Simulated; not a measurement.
# Ba2FeMoO6, r2SCAN: a self-consistent calculation at fixed positions

Program: an electronic-structure code (development build), plane waves with its own PAW datasets. The cell is strained, with displaced atoms. It was generated, and needn't be a real material.

## Input

Lengths are in Å, energies in eV and positions fractional. Keys for the starting density, mixing and convergence are left out.

```yaml
crystal:
  lattice:
    - [0.009661, 3.989376, 4.036]
    - [4.064192, -0.019583, 4.065243]
    - [4.038211, 3.992638, 0.006399]
  atoms:
    - { symbol: Ba, position: [0.270441, 0.245466, 0.225343] }
    - { symbol: Ba, position: [0.774629, 0.794404, 0.727969] }
    - { symbol: Fe, position: [0.49958, 0.504312, 0.479018] }
    - { symbol: Mo, position: [0.996331, 0.02469, 0.019106] }
    - { symbol: O, position: [0.750693, 0.292998, 0.212996] }
    - { symbol: O, position: [0.236986, 0.736419, 0.258759] }
    - { symbol: O, position: [0.269994, 0.74665, 0.7383] }
    - { symbol: O, position: [0.740179, 0.262056, 0.759983] }
    - { symbol: O, position: [0.224795, 0.233256, 0.780406] }
    - { symbol: O, position: [0.761927, 0.765649, 0.251903] }
kpoints:
  mp_grid: { grid: [4, 4, 4], shift: [0.5, 0.0, 0.0] }
magnetization:
  spin_polarized: true
  magnetic_field: 32.97
scf:
  occupations: { method: gaussian, width: 0.0312 }
hamiltonian:
  pseudopotentials: { kind: paw }
  xc: r2scan
basis:
  ecutwfc: 500
```

## Result

- Free energy: -24802.6035 eV per cell, -2480.2603 eV per atom (its zero depends on the PAW datasets)
- Energy extrapolated to zero smearing: -24802.6025 eV per cell
- Valence electrons: 86
- k-points at the start of the run: 32
- Spin: collinear
- Total spin moment of the cell: about 4.0 μB

Electrons near each atom are the smooth valence density's integral over a sphere (radii in Å: Ba 1.40, Fe 1.40, Mo 1.40, O 0.95). The spheres may overlap, only waves up to 11 Å⁻¹ are summed, and the values aren't ionic charges. The spin moments are the program's own, from other spheres that don't overlap.

| Atom | Electrons | Spin moment, μB |
|---|---|---|
| Ba 1 | 7.43 | 0.00 |
| Ba 2 | 7.43 | 0.00 |
| Fe 3 | 15.74 | 3.63 |
| Mo 4 | 13.60 | -0.23 |
| O 5 | 5.81 | 0.07 |
| O 6 | 5.78 | 0.09 |
| O 7 | 5.67 | 0.13 |
| O 8 | 5.71 | 0.08 |
| O 9 | 5.83 | 0.05 |
| O 10 | 5.72 | 0.10 |

Long-wave Fourier components of the smooth valence density, as its integral over the cell times exp(-iG·r), in electrons:

| h k l | d, Å | Re | Im |
|---|---|---|---|
| 0 1 0 | 4.684 | -2.64 | -1.14 |
| 1 1 1 | 4.653 | -3.06 | -3.58 |
| 0 0 1 | 4.644 | -1.08 | -2.87 |
| 1 0 0 | 4.639 | -2.21 | 0.31 |
| 1 1 0 | 4.047 | 22.6 | -0.43 |
| 0 1 1 | 4.046 | 21.7 | -3.39 |
| 1 0 1 | 4.001 | 21.8 | 0.88 |
| 1 2 1 | 2.874 | 14.8 | -1.38 |
| 0 1 -1 | 2.853 | 14.8 | -7.45 |
| 1 -1 0 | 2.851 | 15.5 | 0.76 |
| 1 0 -1 | 2.849 | 15.4 | -0.33 |
| 1 1 2 | 2.839 | 14.4 | -1.88 |
| 2 1 1 | 2.837 | 15.1 | -3.51 |
| 1 2 0 | 2.449 | -10.9 | -0.39 |

This state isn't known to be the ground state.
